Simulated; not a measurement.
# Ba2Be4S4, a composed functional: a self-consistent calculation at fixed positions

Program: an electronic-structure code (development build), plane waves with its own PAW datasets. The cell is a known structure type with other elements put in, at an estimated volume. It was generated, and needn't be a real material.

## Input

Lengths are in Å, energies in eV and positions fractional. Keys for the starting density, mixing and convergence are left out.

```yaml
crystal:
  lattice:
    - [0.0, 5.944658, 0.0]
    - [5.944658, 0.0, 0.0]
    - [2.972329, 2.972329, -5.948267]
  atoms:
    - { symbol: Ba, position: [0.375, 0.625, 0.75] }
    - { symbol: Ba, position: [0.625, 0.375, 0.25] }
    - { symbol: Be, position: [0.0, 0.5, 0.5] }
    - { symbol: Be, position: [0.5, 0.0, 0.0] }
    - { symbol: Be, position: [0.0, 0.0, 0.5] }
    - { symbol: Be, position: [0.0, 0.0, 0.0] }
    - { symbol: S, position: [0.1303, 0.3803, 0.2394] }
    - { symbol: S, position: [0.3803, 0.1303, 0.7394] }
    - { symbol: S, position: [0.8697, 0.6197, 0.7606] }
    - { symbol: S, position: [0.6197, 0.8697, 0.2606] }
kpoints:
  mp_grid: { grid: [2, 2, 2], shift: [0, 0, 0] }
magnetization:
  spin_polarized: false
scf:
  occupations: { method: fermi_dirac, width: 0.0254 }
hamiltonian:
  pseudopotentials: { kind: paw }
  xc:
    exchange: pbe
    correlation: pbe
    exx: { coeff: 0.326, omega: 0.121 }
basis:
  ecutwfc: 420
```

## Result

The hybrid ran on the mesh above. Its free energy and density were then corrected to a 4×4×3 mesh, by adding the change that a PBE run showed between the two meshes.

- Free energy: -15898.0034 eV per cell, -1589.8003 eV per atom (its zero depends on the PAW datasets)
- Valence electrons: 52
- k-points at the start of the run: 4
- Spin: not polarised

Electrons near each atom are the smooth valence density's integral over a sphere (radii in Å: Ba 1.40, Be 1.31, S 1.32). The spheres may overlap, only waves up to 11 Å⁻¹ are summed, and the values aren't ionic charges.

| Atom | Electrons |
|---|---|
| Ba 1 | 7.50 |
| Ba 2 | 7.50 |
| Be 3 | 1.62 |
| Be 4 | 1.62 |
| Be 5 | 1.62 |
| Be 6 | 1.62 |
| S 7 | 5.45 |
| S 8 | 5.45 |
| S 9 | 5.45 |
| S 10 | 5.45 |

Long-wave Fourier components of the smooth valence density, as its integral over the cell times exp(-iG·r), in electrons:

| h k l | d, Å | Re | Im |
|---|---|---|---|
| 0 1 0 | 5.318 | -7.51 | 0.00 |
| 0 1 1 | 5.318 | -7.50 | 0.00 |
| 1 0 0 | 5.318 | -7.51 | 0.00 |
| 1 0 1 | 5.318 | 7.50 | 0.00 |
| 1 1 0 | 3.433 | -4.28 | 0.00 |
| 1 1 2 | 3.433 | 4.27 | 0.00 |
| 1 -1 1 | 3.433 | 4.27 | 0.00 |
| 1 -1 -1 | 3.433 | -4.27 | 0.00 |
| 0 1 2 | 3.299 | 5.99 | 0.00 |
| 0 1 -1 | 3.299 | 6.00 | 0.00 |
| 1 0 2 | 3.299 | 5.99 | 0.00 |
| 1 0 -1 | 3.299 | -6.00 | 0.00 |
| 0 0 2 | 2.974 | -15.8 | 0.00 |
| 0 2 1 | 2.972 | 17.4 | 0.00 |

This state isn't known to be the ground state.
